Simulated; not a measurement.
# Ba2S2, B3LYP: a self-consistent calculation at fixed positions

Program: an electronic-structure code (development build), plane waves with its own PAW datasets. The cell is a known structure type with other elements put in, then strained and with its atoms displaced. It was generated, and needn't be a real material.

## Input

Lengths are in Å, energies in eV and positions fractional. Keys for the starting density, mixing and convergence are left out.

```yaml
crystal:
  lattice:
    - [2.355144, 3.630111, -0.112574]
    - [-2.274515, 3.58356, -0.097672]
    - [-0.024324, -0.198131, 7.361224]
  atoms:
    - { symbol: Ba, position: [0.350608, 0.301354, 0.992022] }
    - { symbol: Ba, position: [0.688965, 0.616208, 0.494754] }
    - { symbol: S, position: [0.340745, 0.316706, 0.38058] }
    - { symbol: S, position: [0.709442, 0.617241, 0.905699] }
kpoints:
  mp_grid: { grid: [3, 3, 2], shift: [0, 0, 0] }
magnetization:
  spin_polarized: false
scf:
  occupations: { method: fermi_dirac, width: 0.0176 }
hamiltonian:
  pseudopotentials: { kind: paw }
  xc: b3lyp
basis:
  ecutwfc: 420
```

## Result

The hybrid ran on the mesh above. Its free energy and density were then corrected to a 5×5×3 mesh, by adding the change that a BLYP run showed between the two meshes.

- Free energy: -13749.4893 eV per cell, -3437.3723 eV per atom (its zero depends on the PAW datasets)
- Valence electrons: 32
- k-points at the start of the run: 10
- Spin: not polarised

Electrons near each atom are the smooth valence density's integral over a sphere (radii in Å: Ba 1.40, S 1.32). The spheres may overlap, only waves up to 11 Å⁻¹ are summed, and the values aren't ionic charges.

| Atom | Electrons |
|---|---|
| Ba 1 | 7.64 |
| Ba 2 | 7.61 |
| S 3 | 5.66 |
| S 4 | 5.66 |

Long-wave Fourier components of the smooth valence density, as its integral over the cell times exp(-iG·r), in electrons:

| h k l | d, Å | Re | Im |
|---|---|---|---|
| 0 0 1 | 7.352 | 0.57 | -0.54 |
| 1 0 0 | 3.932 | -8.16 | 1.15 |
| 0 1 0 | 3.858 | -9.88 | -2.36 |
| 0 0 2 | 3.676 | 11.2 | 8.03 |
| 1 1 0 | 3.602 | -7.97 | -0.73 |
| 1 0 -1 | 3.519 | 3.35 | -3.50 |
| 0 1 -1 | 3.452 | 3.99 | -2.42 |
| 1 0 1 | 3.417 | -3.82 | -1.97 |
| 0 1 1 | 3.381 | -2.32 | -3.24 |
| 1 1 -1 | 3.309 | -4.09 | 2.50 |
| 1 1 1 | 3.166 | 2.15 | 2.85 |
| 1 0 -2 | 2.734 | -3.08 | 3.03 |
| 0 1 -2 | 2.696 | -4.48 | 2.24 |
| 1 1 -2 | 2.648 | -2.89 | 1.30 |

This state isn't known to be the ground state.
